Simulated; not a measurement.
# O5MoZn, a composed functional: a self-consistent calculation at fixed positions

Program: an electronic-structure code (development build), plane waves with its own PAW datasets. The system is an isolated atom, molecule or cluster in a periodic box.

## Input

Lengths are in Å, energies in eV and positions fractional. Keys for the starting density, mixing and convergence are left out.

```yaml
crystal:
  lattice:
    - [13.843328, 0.0, 0.0]
    - [0.0, 13.319616, 0.0]
    - [0.0, 0.0, 13.571889]
  atoms:
    - { symbol: O, position: [0.542202529, 0.53779241, 0.45586928] }
    - { symbol: O, position: [0.434868534, 0.633337641, 0.588028126] }
    - { symbol: O, position: [0.538731748, 0.478110746, 0.640153129] }
    - { symbol: O, position: [0.352791008, 0.525171262, 0.447877428] }
    - { symbol: Mo, position: [0.445129188, 0.500204991, 0.544045825], spin: 2 }
    - { symbol: O, position: [0.456338405, 0.366662359, 0.500979882] }
    - { symbol: Zn, position: [0.647208992, 0.580173022, 0.359846871] }
kpoints:
  mp_grid: { grid: [1, 1, 1], shift: [0, 0, 0] }
magnetization:
  spin_polarized: true
scf:
  occupations: { method: fermi_dirac }
hamiltonian:
  pseudopotentials: { kind: paw }
  xc:
    exchange: pbe
    correlation: pbe
    exx: [{ coeff: 0.277, omega: 1.129 }, { coeff: 0.122 }]
basis:
  ecutwfc: 420
```

## Result

- Free energy: -11099.6551 eV per cell, -1585.6650 eV per atom (its zero depends on the PAW datasets)
- Energy extrapolated to zero smearing: -11099.6549 eV per cell
- Valence electrons: 56
- k-points at the start of the run: 1
- Spin: collinear
- Total spin moment of the cell: about -2.0 μB

Electrons near each atom are the smooth valence density's integral over a sphere (radii in Å: O 0.95, Mo 1.40, Zn 1.40). The spheres may overlap, only waves up to 11 Å⁻¹ are summed, and the values aren't ionic charges. The spin moments are the program's own, from other spheres that don't overlap.

| Atom | Electrons | Spin moment, μB |
|---|---|---|
| O 1 | 5.66 | 0.07 |
| O 2 | 5.45 | -0.73 |
| O 3 | 5.46 | -0.71 |
| O 4 | 5.47 | -0.70 |
| Mo 5 | 13.84 | 0.26 |
| O 6 | 5.45 | -0.73 |
| Zn 7 | 10.76 | 0.15 |

Long-wave Fourier components of the smooth valence density, as its integral over the cell times exp(-iG·r), in electrons:

| h k l | d, Å | Re | Im |
|---|---|---|---|
| 1 0 0 | 13.843 | -46.0 | -1.12 |
| 0 0 1 | 13.572 | -46.5 | -0.98 |
| 0 1 0 | 13.320 | -48.9 | 7.08 |
| 1 0 1 | 9.691 | 45.7 | 1.43 |
| 1 0 -1 | 9.691 | 31.8 | 6.78 |
| 1 1 0 | 9.598 | 37.0 | -3.40 |
| 1 -1 0 | 9.598 | 43.2 | 4.99 |
| 0 1 1 | 9.506 | 43.7 | -3.53 |
| 0 1 -1 | 9.506 | 37.4 | -5.50 |
| 1 1 1 | 7.837 | -38.9 | 5.57 |
| 1 1 -1 | 7.837 | -24.7 | -7.31 |
| 1 -1 1 | 7.837 | -39.7 | -7.95 |
| 1 -1 -1 | 7.837 | -31.5 | -4.10 |
| 2 0 0 | 6.922 | 23.7 | 4.18 |

This state isn't known to be the ground state.
